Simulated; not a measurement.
# P2Sb2O8, r2SCAN: a self-consistent calculation at fixed positions

Program: an electronic-structure code (development build), plane waves with its own PAW datasets. The cell is a slab in vacuum. It was generated, and needn't be a real material.

## Input

Lengths are in Å, energies in eV and positions fractional. Keys for the starting density, mixing and convergence are left out.

```yaml
crystal:
  lattice:
    - [5.234732, 0.0, 0.0]
    - [-0.301558, 4.581617, 0.0]
    - [0.0, 0.0, 17.632041]
  atoms:
    - { symbol: P, position: [0.204665, 0.699109, 0.282481] }
    - { symbol: P, position: [0.902656, 0.255645, 0.09248] }
    - { symbol: Sb, position: [0.732582, 0.133825, 0.291582] }
    - { symbol: Sb, position: [0.328224, 0.756945, 0.087161] }
    - { symbol: O, position: [0.893821, 0.763631, 0.280729] }
    - { symbol: O, position: [0.220031, 0.176374, 0.09927] }
    - { symbol: O, position: [0.082629, 0.319797, 0.282375] }
    - { symbol: O, position: [0.004289, 0.577466, 0.098698] }
    - { symbol: O, position: [0.327307, 0.77693, 0.209045] }
    - { symbol: O, position: [0.727707, 0.20043, 0.030981] }
    - { symbol: O, position: [0.714951, 0.134446, 0.160943] }
    - { symbol: O, position: [0.38941, 0.738402, 0.359034] }
kpoints:
  mp_grid: { grid: [4, 4, 1], shift: [0.0, 0.0, 0.0] }
magnetization:
  spin_polarized: false
scf:
  occupations: { method: fermi_dirac, width: 0.0345 }
  lower_state_search: "off"
hamiltonian:
  pseudopotentials: { kind: paw }
  xc: r2scan
basis:
  ecutwfc: 500
```

## Result

- Free energy: -19063.3603 eV per cell, -1588.6134 eV per atom (its zero depends on the PAW datasets)
- Energy extrapolated to zero smearing: -19063.3603 eV per cell
- Valence electrons: 88
- k-points at the start of the run: 10
- Spin: not polarised

Electrons near each atom are the smooth valence density's integral over a sphere (radii in Å: P 1.39, Sb 1.40, O 0.95). The spheres may overlap, only waves up to 11 Å⁻¹ are summed, and the values aren't ionic charges.

| Atom | Electrons |
|---|---|
| P 1 | 7.80 |
| P 2 | 9.10 |
| Sb 3 | 13.10 |
| Sb 4 | 13.24 |
| O 5 | 5.85 |
| O 6 | 5.78 |
| O 7 | 5.76 |
| O 8 | 6.06 |
| O 9 | 5.98 |
| O 10 | 5.96 |
| O 11 | 5.78 |
| O 12 | 5.65 |

Long-wave Fourier components of the smooth valence density, as the integral over the cell of the density times exp(-iG·r), in electrons:

| h k l | d, Å | Re | Im |
|---|---|---|---|
| 0 0 1 | 17.632 | 25.8 | -64.3 |
| 0 0 2 | 8.816 | -18.2 | -18.7 |
| 0 0 3 | 5.877 | 12.6 | -7.95 |
| 1 0 0 | 5.223 | 3.27 | -2.20 |
| 1 0 1 | 5.008 | 1.19 | -8.58 |
| 1 0 -1 | 5.008 | 2.13 | -1.02 |
| 0 1 0 | 4.582 | 8.54 | 2.19 |
| 1 0 2 | 4.494 | -13.7 | -7.64 |
| 1 0 -2 | 4.494 | 4.63 | -4.02 |
| 0 1 1 | 4.434 | 3.77 | -9.63 |
| 0 1 -1 | 4.434 | -1.62 | 4.86 |
| 0 0 4 | 4.408 | -3.47 | -33.7 |
| 0 1 2 | 4.065 | -5.05 | -1.14 |
| 0 1 -2 | 4.065 | -5.17 | -0.68 |

This state isn't known to be the ground state.
